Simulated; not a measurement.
# SrFeO3, PBE0: a self-consistent calculation at fixed positions

Program: an electronic-structure code (development build), plane waves with its own PAW datasets. The cell is a known structure type with other elements put in, at an estimated volume. It was generated, and needn't be a real material.

## Input

Lengths are in Å, energies in eV and positions fractional. Keys for the starting density, mixing and convergence are left out.

```yaml
crystal:
  lattice:
    - [3.89218724, 0.0, 0.0]
    - [0.0, 3.89218724, 0.0]
    - [0.0, 0.0, 3.89218724]
  atoms:
    - { symbol: Sr, position: [0.5, 0.5, 0.5] }
    - { symbol: Fe, position: [0.0, 0.0, 0.0], spin: 4.0 }
    - { symbol: O, position: [0.5, 0.0, 0.0] }
    - { symbol: O, position: [0.0, 0.5, 0.0] }
    - { symbol: O, position: [0.0, 0.0, 0.5] }
kpoints:
  mp_grid: { grid: [3, 3, 3], shift: [0, 0, 0] }
magnetization:
  spin_polarized: true
scf:
  occupations: { method: fermi_dirac }
hamiltonian:
  pseudopotentials: { kind: paw }
  xc: pbe0
basis:
  ecutwfc: 420
```

## Result

The hybrid ran on the mesh above. Its free energy and density were then corrected to a 5×5×5 mesh, by adding the change that a PBE run showed between the two meshes.

- Free energy: -9730.3114 eV per cell, -1946.0623 eV per atom (its zero depends on the PAW datasets)
- Valence electrons: 44
- Spin: collinear
- Total spin moment of the cell: about 4.1 μB

Electrons near each atom are the smooth valence density's integral over a sphere (radii in Å: Sr 1.40, Fe 1.40, O 0.95). The spheres may overlap, only waves up to 11 Å⁻¹ are summed, and the values aren't ionic charges. The spin moments are the program's own, from other spheres that don't overlap.

| Atom | Electrons | Spin moment, μB |
|---|---|---|
| Sr 1 | 8.03 | 0.00 |
| Fe 2 | 16.27 | 3.56 |
| O 3 | 5.70 | 0.02 |
| O 4 | 5.70 | 0.02 |
| O 5 | 5.70 | 0.02 |

Long-wave Fourier components of the smooth valence density, as its integral over the cell times exp(-iG·r), in electrons:

| h k l | d, Å | Re | Im |
|---|---|---|---|
| 0 0 1 | 3.892 | 11.6 | 0.00 |
| 0 1 0 | 3.892 | 11.6 | 0.00 |
| 1 0 0 | 3.892 | 11.6 | 0.00 |
| 0 1 1 | 2.752 | 10.4 | 0.00 |
| 0 1 -1 | 2.752 | 10.4 | 0.00 |
| 1 0 1 | 2.752 | 10.4 | 0.00 |
| 1 0 -1 | 2.752 | 10.4 | 0.00 |
| 1 1 0 | 2.752 | 10.4 | 0.00 |
| 1 -1 0 | 2.752 | 10.4 | 0.00 |
| 1 1 1 | 2.247 | -4.36 | 0.00 |
| 1 1 -1 | 2.247 | -4.36 | 0.00 |
| 1 -1 1 | 2.247 | -4.36 | 0.00 |
| 1 -1 -1 | 2.247 | -4.36 | 0.00 |
| 0 0 2 | 1.946 | 18.9 | 0.00 |

This state isn't known to be the ground state. A hybrid can settle in a wrong state on a partly filled d or f shell, so these values are doubtful.
